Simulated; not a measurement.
# RbSb6Nb6, a composed functional: a self-consistent calculation at fixed positions

Program: an electronic-structure code (development build), plane waves with its own PAW datasets. The cell is a known structure type with other elements put in, at an estimated volume. It was generated, and needn't be a real material.

## Input

Lengths are in Å, energies in eV and positions fractional. Keys for the starting density, mixing and convergence are left out.

```yaml
crystal:
  lattice:
    - [5.945212, 0.0, 0.0]
    - [-2.972606, 5.148708, 0.0]
    - [0.0, 0.0, 9.836876]
  atoms:
    - { symbol: Rb, position: [0.0, 0.0, 0.0] }
    - { symbol: Sb, position: [0.3333, 0.6667, 0.5] }
    - { symbol: Sb, position: [0.6666, 0.3333, 0.5] }
    - { symbol: Sb, position: [0.3333, 0.6667, 0.0] }
    - { symbol: Sb, position: [0.6666, 0.3333, 0.0] }
    - { symbol: Sb, position: [0.0, 0.0, 0.33003] }
    - { symbol: Sb, position: [0.0, 0.0, 0.66997] }
    - { symbol: Nb, position: [0.0, 0.5, 0.24932] }
    - { symbol: Nb, position: [0.5, 0.0, 0.24932] }
    - { symbol: Nb, position: [0.5, 0.5, 0.24932] }
    - { symbol: Nb, position: [0.5, 0.0, 0.75068] }
    - { symbol: Nb, position: [0.0, 0.5, 0.75068] }
    - { symbol: Nb, position: [0.5, 0.5, 0.75068] }
kpoints:
  mp_grid: { grid: [4, 4, 2], shift: [0.0, 0.0, 0.5] }
magnetization:
  spin_polarized: false
scf:
  occupations: { method: gaussian, width: 0.1649 }
  lower_state_search: "off"
hamiltonian:
  pseudopotentials: { kind: paw }
  xc: { exchange: r2scan, correlation: pbe }
basis:
  ecutwfc: 500
```

## Result

- Free energy: -69650.0678 eV per cell, -5357.6975 eV per atom (its zero depends on the PAW datasets)
- Energy extrapolated to zero smearing: -69650.0085 eV per cell
- Valence electrons: 177
- k-points at the start of the run: 7
- Spin: not polarised

Electrons near each atom are the smooth valence density's integral over a sphere (radii in Å: Rb 1.40, Sb 1.40, Nb 1.40). The spheres may overlap, only waves up to 11 Å⁻¹ are summed, and the values aren't ionic charges.

| Atom | Electrons |
|---|---|
| Rb 1 | 7.62 |
| Sb 2 | 13.13 |
| Sb 3 | 13.13 |
| Sb 4 | 13.20 |
| Sb 5 | 13.20 |
| Sb 6 | 13.09 |
| Sb 7 | 13.09 |
| Nb 8 | 11.23 |
| Nb 9 | 11.23 |
| Nb 10 | 11.23 |
| Nb 11 | 11.23 |
| Nb 12 | 11.23 |
| Nb 13 | 11.23 |

Long-wave Fourier components of the smooth valence density, as its integral over the cell times exp(-iG·r), in electrons:

| h k l | d, Å | Re | Im |
|---|---|---|---|
| 0 0 1 | 9.837 | -5.00 | 0.00 |
| 0 1 0 | 5.149 | -13.6 | 0.00 |
| 1 0 0 | 5.149 | -13.6 | -0.01 |
| 1 -1 0 | 5.149 | -13.6 | -0.01 |
| 0 0 2 | 4.918 | -18.3 | 0.00 |
| 0 1 1 | 4.562 | -5.08 | 0.00 |
| 0 1 -1 | 4.562 | -5.08 | 0.00 |
| 1 0 1 | 4.562 | -5.08 | 0.00 |
| 1 0 -1 | 4.562 | -5.08 | 0.00 |
| 1 -1 1 | 4.562 | -5.08 | 0.00 |
| 1 -1 -1 | 4.562 | -5.08 | 0.00 |
| 0 1 2 | 3.557 | -9.77 | 0.00 |
| 0 1 -2 | 3.557 | -9.77 | 0.00 |
| 1 0 2 | 3.557 | -9.79 | -0.01 |

This state isn't known to be the ground state.
